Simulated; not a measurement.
# AsBi2O6, PBE: a self-consistent calculation at fixed positions

Program: an electronic-structure code (development build), plane waves with its own PAW datasets. The cell is a known structure type with other elements put in, then strained and with its atoms displaced. It was generated, and needn't be a real material.

## Input

Lengths are in Å, energies in eV and positions fractional. Keys for the starting density, mixing and convergence are left out.

```yaml
crystal:
  lattice:
    - [2.720466, 4.654105, 0.022911]
    - [-2.703322, 4.644207, 0.04101]
    - [-0.017443, 0.035569, 5.087295]
  atoms:
    - { symbol: As, position: [0.008475, 0.989992, 0.002415] }
    - { symbol: Bi, position: [0.333939, 0.332819, 0.503187] }
    - { symbol: Bi, position: [0.666487, 0.669782, 0.500457] }
    - { symbol: O, position: [0.623254, 0.381351, 0.2816] }
    - { symbol: O, position: [0.009118, 0.621519, 0.278062] }
    - { symbol: O, position: [0.371448, 0.996972, 0.280057] }
    - { symbol: O, position: [0.009347, 0.374633, 0.735382] }
    - { symbol: O, position: [0.370374, 0.629499, 0.719815] }
    - { symbol: O, position: [0.625504, 0.99809, 0.726412] }
kpoints:
  mp_grid: { grid: [4, 4, 4], shift: [0.0, 0.5, 0.0] }
magnetization:
  spin_polarized: false
scf:
  occupations: { method: fermi_dirac }
  lower_state_search: "off"
hamiltonian:
  pseudopotentials: { kind: paw }
  xc: pbe
basis:
  ecutwfc: 420
```

## Result

- Free energy: -33042.4575 eV per cell, -3671.3842 eV per atom (its zero depends on the PAW datasets)
- Energy extrapolated to zero smearing: -33042.4039 eV per cell
- Valence electrons: 81
- k-points at the start of the run: 32
- Spin: not polarised

Electrons near each atom are the smooth valence density's integral over a sphere (radii in Å: As 1.40, Bi 1.40, O 0.95). The spheres may overlap, only waves up to 11 Å⁻¹ are summed, and the values aren't ionic charges.

| Atom | Electrons |
|---|---|
| As 1 | 13.21 |
| Bi 2 | 13.54 |
| Bi 3 | 13.49 |
| O 4 | 5.71 |
| O 5 | 5.71 |
| O 6 | 5.70 |
| O 7 | 5.68 |
| O 8 | 5.71 |
| O 9 | 5.70 |

Long-wave Fourier components of the smooth valence density, as its integral over the cell times exp(-iG·r), in electrons:

| h k l | d, Å | Re | Im |
|---|---|---|---|
| 0 0 1 | 5.087 | -15.7 | 0.19 |
| 1 0 0 | 4.692 | -3.17 | -1.48 |
| 0 1 0 | 4.677 | -3.16 | 1.18 |
| 1 1 0 | 4.649 | -3.33 | 0.23 |
| 0 1 1 | 3.465 | 20.1 | 0.31 |
| 1 1 1 | 3.456 | 19.3 | -0.91 |
| 1 0 1 | 3.451 | 20.7 | -0.52 |
| 1 0 -1 | 3.447 | 20.5 | -0.19 |
| 0 1 -1 | 3.421 | 19.5 | 0.23 |
| 1 1 -1 | 3.408 | 20.0 | 0.69 |
| 1 -1 0 | 2.712 | 11.3 | -0.52 |
| 2 1 0 | 2.695 | 11.1 | 0.04 |
| 1 2 0 | 2.687 | 11.4 | 0.47 |
| 0 0 2 | 2.543 | -0.40 | 0.44 |

This state isn't known to be the ground state.
